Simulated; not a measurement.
# Cl8Ag2Au2, PBE: a self-consistent calculation at fixed positions

Program: an electronic-structure code (development build), plane waves with its own PAW datasets. The cell is strained, with displaced atoms. It was generated, and needn't be a real material.

## Input

Lengths are in Å, energies in eV and positions fractional. Keys for the starting density, mixing and convergence are left out.

```yaml
crystal:
  lattice:
    - [0.010484, 4.110514, 0.028685]
    - [3.108262, -2.008885, 5.52205]
    - [10.211381, 2.04269, -5.481086]
  atoms:
    - { symbol: Cl, position: [0.296186, 0.128028, 0.148339] }
    - { symbol: Cl, position: [0.820555, 0.372812, 0.357291] }
    - { symbol: Cl, position: [0.70468, 0.879217, 0.854123] }
    - { symbol: Cl, position: [0.185777, 0.646413, 0.651675] }
    - { symbol: Cl, position: [0.228575, 0.32615, 0.910502] }
    - { symbol: Cl, position: [0.335009, 0.171877, 0.586751] }
    - { symbol: Cl, position: [0.751171, 0.658504, 0.084812] }
    - { symbol: Cl, position: [0.670437, 0.837133, 0.413397] }
    - { symbol: Ag, position: [0.725979, 0.243736, 0.758102] }
    - { symbol: Ag, position: [0.262706, 0.764626, 0.250601] }
    - { symbol: Au, position: [0.004647, 0.992066, 0.000715] }
    - { symbol: Au, position: [0.509025, 0.495923, 0.497348] }
kpoints:
  mp_grid: { grid: [5, 3, 2], shift: [0.5, 0.5, 0.0] }
magnetization:
  spin_polarized: false
scf:
  occupations: { method: fermi_dirac }
  lower_state_search: "off"
hamiltonian:
  pseudopotentials: { kind: paw }
  xc: pbe
basis:
  ecutwfc: 420
```

## Result

- Free energy: -50119.8702 eV per cell, -4176.6558 eV per atom (its zero depends on the PAW datasets)
- Energy extrapolated to zero smearing: -50119.8641 eV per cell
- Valence electrons: 132
- k-points at the start of the run: 16
- Spin: not polarised

Electrons near each atom are the smooth valence density's integral over a sphere (radii in Å: Cl 1.28, Ag 1.40, Au 1.40). The spheres may overlap, only waves up to 11 Å⁻¹ are summed, and the values aren't ionic charges.

| Atom | Electrons |
|---|---|
| Cl 1 | 6.22 |
| Cl 2 | 6.28 |
| Cl 3 | 6.23 |
| Cl 4 | 6.14 |
| Cl 5 | 6.19 |
| Cl 6 | 6.21 |
| Cl 7 | 6.19 |
| Cl 8 | 6.18 |
| Ag 9 | 17.83 |
| Ag 10 | 17.82 |
| Au 11 | 17.98 |
| Au 12 | 17.98 |

Long-wave Fourier components of the smooth valence density, as its integral over the cell times exp(-iG·r), in electrons:

| h k l | d, Å | Re | Im |
|---|---|---|---|
| 0 0 1 | 11.590 | 0.83 | -0.06 |
| 0 1 0 | 6.350 | 2.83 | 0.20 |
| 0 0 2 | 5.795 | 3.55 | 2.58 |
| 0 1 1 | 5.613 | 62.1 | -0.14 |
| 0 1 -1 | 5.526 | 1.78 | 0.40 |
| 0 1 2 | 4.320 | -0.24 | -0.37 |
| 0 1 -2 | 4.242 | -4.10 | 0.38 |
| 1 0 1 | 3.874 | 7.57 | -1.10 |
| 1 0 0 | 3.870 | -6.02 | 0.32 |
| 0 0 3 | 3.863 | -2.13 | -1.26 |
| 1 -1 0 | 3.845 | 6.06 | -4.13 |
| 1 -1 1 | 3.835 | 3.94 | -0.11 |
| 1 0 2 | 3.506 | -14.1 | 1.37 |
| 1 0 -1 | 3.496 | 46.2 | 0.24 |

This state isn't known to be the ground state.
